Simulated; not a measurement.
# Cs2Br4Cd2, a composed functional: a self-consistent calculation at fixed positions

Program: an electronic-structure code (development build), plane waves with its own PAW datasets. The cell is disordered. It was generated, and needn't be a real material.

## Input

Lengths are in Å, energies in eV and positions fractional. Keys for the starting density, mixing and convergence are left out.

```yaml
crystal:
  lattice:
    - [5.349353, 0.483795, -0.194681]
    - [0.45188, 6.971271, 0.111021]
    - [0.547896, 0.583581, 7.70638]
  atoms:
    - { symbol: Cs, position: [0.283771, 0.041057, 0.702105] }
    - { symbol: Cs, position: [0.905278, 0.649812, 0.199588] }
    - { symbol: Br, position: [0.337891, 0.547127, 0.559612] }
    - { symbol: Br, position: [0.426374, 0.567967, 0.910305] }
    - { symbol: Cd, position: [0.836798, 0.730187, 0.63899] }
    - { symbol: Cd, position: [0.556309, 0.232598, 0.294546] }
    - { symbol: Br, position: [0.085987, 0.093315, 0.269234] }
    - { symbol: Br, position: [0.902918, 0.397429, 0.856863] }
kpoints:
  mp_grid: { grid: [4, 3, 3], shift: [0.5, 0.0, 0.5] }
magnetization:
  spin_polarized: false
scf:
  occupations: { method: fermi_dirac, width: 0.1366 }
  lower_state_search: "off"
hamiltonian:
  pseudopotentials: { kind: paw }
  xc:
    exchange: { pbe: { weight: 1.0, kappa: 1.271, mu: 0.1935 } }
    correlation: lda
basis:
  ecutwfc: 420
```

## Result

- Free energy: -39269.9345 eV per cell, -4908.7418 eV per atom (its zero depends on the PAW datasets)
- Energy extrapolated to zero smearing: -39269.7913 eV per cell
- Valence electrons: 86
- k-points at the start of the run: 18
- Spin: not polarised

Electrons near each atom are the smooth valence density's integral over a sphere (radii in Å: Cs 1.40, Br 1.40, Cd 1.40). The spheres may overlap, only waves up to 11 Å⁻¹ are summed, and the values aren't ionic charges.

| Atom | Electrons |
|---|---|
| Cs 1 | 6.74 |
| Cs 2 | 6.73 |
| Br 3 | 6.12 |
| Br 4 | 6.14 |
| Cd 5 | 18.70 |
| Cd 6 | 18.58 |
| Br 7 | 6.09 |
| Br 8 | 6.17 |

Long-wave Fourier components of the smooth valence density, as its integral over the cell times exp(-iG·r), in electrons:

| h k l | d, Å | Re | Im |
|---|---|---|---|
| 0 0 1 | 7.710 | -14.4 | 0.75 |
| 0 1 0 | 6.876 | -8.65 | 1.23 |
| 0 1 1 | 5.378 | -30.4 | -12.3 |
| 1 0 0 | 5.309 | -2.08 | 11.5 |
| 0 1 -1 | 4.915 | 20.8 | 1.07 |
| 1 1 0 | 4.546 | -9.41 | 14.2 |
| 1 0 1 | 4.429 | 1.48 | 7.68 |
| 1 0 -1 | 4.319 | 0.80 | -16.2 |
| 1 1 1 | 4.066 | 20.6 | -23.5 |
| 1 -1 0 | 3.926 | 9.12 | -24.8 |
| 0 0 2 | 3.855 | -23.1 | -6.24 |
| 1 1 -1 | 3.781 | -6.06 | 0.78 |
| 1 -1 -1 | 3.544 | 1.02 | -1.82 |
| 0 1 2 | 3.500 | 16.8 | 11.2 |

This state isn't known to be the ground state.
